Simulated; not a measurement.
# Ba3In2O6, r2SCAN: a self-consistent calculation at fixed positions

Program: an electronic-structure code (development build), plane waves with its own PAW datasets. The cell is strained, with displaced atoms. It was generated, and needn't be a real material.

## Input

Lengths are in Å, energies in eV and positions fractional. Keys for the starting density, mixing and convergence are left out.

```yaml
crystal:
  lattice:
    - [0.001388, 4.207694, -0.013752]
    - [4.196549, 0.001388, -0.006925]
    - [2.116918, 2.140187, -10.8962]
  atoms:
    - { symbol: Ba, position: [0.488522, 0.494541, 0.004751] }
    - { symbol: Ba, position: [0.262032, 0.28534, 0.356409] }
    - { symbol: Ba, position: [0.636905, 0.690244, 0.636642] }
    - { symbol: In, position: [0.08056, 0.121049, 0.80854] }
    - { symbol: In, position: [0.922645, 0.893274, 0.197361] }
    - { symbol: O, position: [0.624758, 0.027353, 0.810571] }
    - { symbol: O, position: [0.039101, 0.543047, 0.836269] }
    - { symbol: O, position: [0.488425, 0.855839, 0.173364] }
    - { symbol: O, position: [0.929934, 0.389275, 0.17061] }
    - { symbol: O, position: [0.226857, 0.21204, 0.599788] }
    - { symbol: O, position: [0.857774, 0.822159, 0.4033] }
kpoints:
  mp_grid: { grid: [4, 5, 2], shift: [0.0, 0.5, 0.5] }
magnetization:
  spin_polarized: false
scf:
  occupations: { method: fermi_dirac }
  lower_state_search: "off"
hamiltonian:
  pseudopotentials: { kind: paw }
  xc: r2scan
basis:
  ecutwfc: 500
```

## Result

- Free energy: -32536.8644 eV per cell, -2957.8968 eV per atom (its zero depends on the PAW datasets)
- Energy extrapolated to zero smearing: -32536.8595 eV per cell
- Valence electrons: 92
- k-points at the start of the run: 20
- Spin: not polarised

Electrons near each atom are the smooth valence density's integral over a sphere (radii in Å: Ba 1.40, In 1.40, O 0.95). The spheres may overlap, only waves up to 11 Å⁻¹ are summed, and the values aren't ionic charges.

| Atom | Electrons |
|---|---|
| Ba 1 | 7.41 |
| Ba 2 | 7.42 |
| Ba 3 | 7.39 |
| In 4 | 11.97 |
| In 5 | 11.84 |
| O 6 | 5.71 |
| O 7 | 5.75 |
| O 8 | 5.74 |
| O 9 | 5.72 |
| O 10 | 5.58 |
| O 11 | 5.62 |

Long-wave Fourier components of the smooth valence density, as its integral over the cell times exp(-iG·r), in electrons:

| h k l | d, Å | Re | Im |
|---|---|---|---|
| 0 0 1 | 10.886 | 6.96 | -0.42 |
| 0 0 2 | 5.443 | -21.3 | -0.51 |
| 1 0 1 | 4.136 | 6.09 | 0.14 |
| 1 0 0 | 4.126 | 11.9 | 1.34 |
| 0 1 1 | 4.123 | 6.86 | -0.12 |
| 0 1 0 | 4.118 | 8.24 | -0.22 |
| 1 0 2 | 3.650 | -8.87 | 4.84 |
| 0 1 2 | 3.638 | -7.23 | 1.77 |
| 1 0 -1 | 3.630 | -5.41 | 4.59 |
| 0 0 3 | 3.628 | -19.2 | 0.12 |
| 0 1 -1 | 3.628 | -12.1 | 0.71 |
| 1 0 3 | 3.036 | -14.7 | -5.71 |
| 0 1 3 | 3.027 | -13.7 | -3.47 |
| 0 1 -2 | 3.017 | -16.4 | -1.56 |

This state isn't known to be the ground state.
